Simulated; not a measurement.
# Eu4Ga4Cu4, r2SCAN: a self-consistent calculation at fixed positions

Program: an electronic-structure code (development build), plane waves with its own PAW datasets. The cell is a known structure type with other elements put in, at an estimated volume. It was generated, and needn't be a real material.

## Input

Lengths are in Å, energies in eV and positions fractional. Keys for the starting density, mixing and convergence are left out.

```yaml
crystal:
  lattice:
    - [4.233413, 0.0, 0.0]
    - [-2.116707, 3.666245, 0.0]
    - [0.0, 0.0, 16.905394]
  atoms:
    - { symbol: Eu, position: [0.0, 0.0, 0.0] }
    - { symbol: Eu, position: [0.0, 0.0, 0.5] }
    - { symbol: Eu, position: [0.0, 0.0, 0.25] }
    - { symbol: Eu, position: [0.0, 0.0, 0.75] }
    - { symbol: Ga, position: [0.6667, 0.3333, 0.16205] }
    - { symbol: Ga, position: [0.3334, 0.6667, 0.66205] }
    - { symbol: Ga, position: [0.6667, 0.3333, 0.33795] }
    - { symbol: Ga, position: [0.3333, 0.6666, 0.83795] }
    - { symbol: Cu, position: [0.3333, 0.6667, 0.11684] }
    - { symbol: Cu, position: [0.6666, 0.3333, 0.61684] }
    - { symbol: Cu, position: [0.3333, 0.6667, 0.38316] }
    - { symbol: Cu, position: [0.6667, 0.3334, 0.88316] }
kpoints:
  mp_grid: { grid: [5, 5, 1], shift: [0.0, 0.0, 0.0] }
magnetization:
  spin_polarized: false
scf:
  occupations: { method: fermi_dirac, width: 0.0126 }
  lower_state_search: standard
hamiltonian:
  pseudopotentials: { kind: paw }
  xc: r2scan
basis:
  ecutwfc: 500
```

## Result

- Free energy: -76779.6897 eV per cell, -6398.3075 eV per atom (its zero depends on the PAW datasets)
- Energy extrapolated to zero smearing: -76779.6802 eV per cell
- Valence electrons: 196
- k-points at the start of the run: 13 (the crystal's symmetry wasn't imposed)
- Spin: not polarised

Electrons near each atom are the smooth valence density's integral over a sphere (radii in Å: Eu 1.40, Ga 1.40, Cu 1.40). The spheres may overlap, only waves up to 11 Å⁻¹ are summed, and the values aren't ionic charges.

| Atom | Electrons |
|---|---|
| Eu 1 | 14.63 |
| Eu 2 | 14.62 |
| Eu 3 | 14.76 |
| Eu 4 | 14.76 |
| Ga 5 | 12.20 |
| Ga 6 | 12.20 |
| Ga 7 | 12.20 |
| Ga 8 | 12.20 |
| Cu 9 | 18.50 |
| Cu 10 | 18.50 |
| Cu 11 | 18.50 |
| Cu 12 | 18.50 |

Long-wave Fourier components of the smooth valence density, as the integral over the cell of the density times exp(-iG·r), in electrons:

| h k l | d, Å | Re | Im |
|---|---|---|---|
| 0 0 2 | 8.453 | -14.7 | 0.00 |
| 0 0 4 | 4.226 | -41.2 | 0.00 |
| 0 1 0 | 3.666 | -6.83 | 0.00 |
| 1 -1 0 | 3.666 | -6.82 | 0.00 |
| 1 0 0 | 3.666 | -6.81 | 0.00 |
| 0 1 1 | 3.583 | 6.94 | -0.01 |
| 0 1 -1 | 3.583 | -6.94 | 0.01 |
| 1 -1 1 | 3.583 | 6.95 | 0.02 |
| 1 -1 -1 | 3.583 | -6.96 | -0.02 |
| 1 0 1 | 3.583 | -6.95 | -0.01 |
| 1 0 -1 | 3.583 | 6.97 | 0.01 |
| 0 1 2 | 3.364 | 5.57 | -0.01 |
| 0 1 -2 | 3.364 | 5.55 | 0.01 |
| 1 -1 2 | 3.364 | 5.57 | 0.00 |

This state isn't known to be the ground state. Spin polarisation was switched off, and a magnetic state may lie much lower.
